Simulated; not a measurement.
# ZnTl3, PBE: a self-consistent calculation at fixed positions

Program: an electronic-structure code (development build), plane waves with its own PAW datasets. The cell is a known structure type with other elements put in, then strained and with its atoms displaced. It was generated, and needn't be a real material.

## Input

Lengths are in Å, energies in eV and positions fractional. Keys for the starting density, mixing and convergence are left out.

```yaml
crystal:
  lattice:
    - [4.462406, -0.134552, 0.089719]
    - [-0.134552, 4.39437, -0.039623]
    - [0.089719, -0.039623, 4.482193]
  atoms:
    - { symbol: Zn, position: [0.001415, 0.014942, 0.007127] }
    - { symbol: Tl, position: [0.981389, 0.496013, 0.49777] }
    - { symbol: Tl, position: [0.497936, 0.998049, 0.50729] }
    - { symbol: Tl, position: [0.47401, 0.515116, 0.991304] }
kpoints:
  mp_grid: { grid: [4, 4, 4], shift: [0.0, 0.0, 0.0] }
magnetization:
  spin_polarized: false
scf:
  occupations: { method: gaussian, width: 0.2238 }
  lower_state_search: "off"
hamiltonian:
  pseudopotentials: { kind: paw }
  xc: pbe
basis:
  ecutwfc: 420
```

## Result

- Free energy: -37650.1832 eV per cell, -9412.5458 eV per atom (its zero depends on the PAW datasets)
- Energy extrapolated to zero smearing: -37650.1680 eV per cell
- Valence electrons: 51
- k-points at the start of the run: 36
- Spin: not polarised

Electrons near each atom are the smooth valence density's integral over a sphere (radii in Å: Zn 1.40, Tl 1.40). The spheres may overlap, only waves up to 11 Å⁻¹ are summed, and the values aren't ionic charges.

| Atom | Electrons |
|---|---|
| Zn 1 | 11.10 |
| Tl 2 | 11.40 |
| Tl 3 | 11.40 |
| Tl 4 | 11.39 |

Long-wave Fourier components of the smooth valence density, as its integral over the cell times exp(-iG·r), in electrons:

| h k l | d, Å | Re | Im |
|---|---|---|---|
| 0 0 1 | 4.479 | 0.51 | 0.37 |
| 1 0 0 | 4.454 | 0.59 | -0.64 |
| 0 1 0 | 4.388 | 0.57 | -0.16 |
| 1 -1 0 | 3.224 | 1.06 | 1.95 |
| 1 0 1 | 3.222 | 1.53 | -3.29 |
| 0 1 -1 | 3.160 | 1.45 | 0.32 |
| 0 1 1 | 3.110 | 1.33 | -0.38 |
| 1 0 -1 | 3.098 | 1.48 | -0.78 |
| 1 1 0 | 3.036 | 1.49 | -1.56 |
| 1 -1 1 | 2.668 | 25.6 | 2.53 |
| 1 -1 -1 | 2.568 | 24.6 | 2.85 |
| 1 1 1 | 2.531 | 24.2 | 0.32 |
| 1 1 -1 | 2.495 | 23.8 | 0.72 |
| 0 0 2 | 2.240 | 20.8 | -0.41 |

This state isn't known to be the ground state.
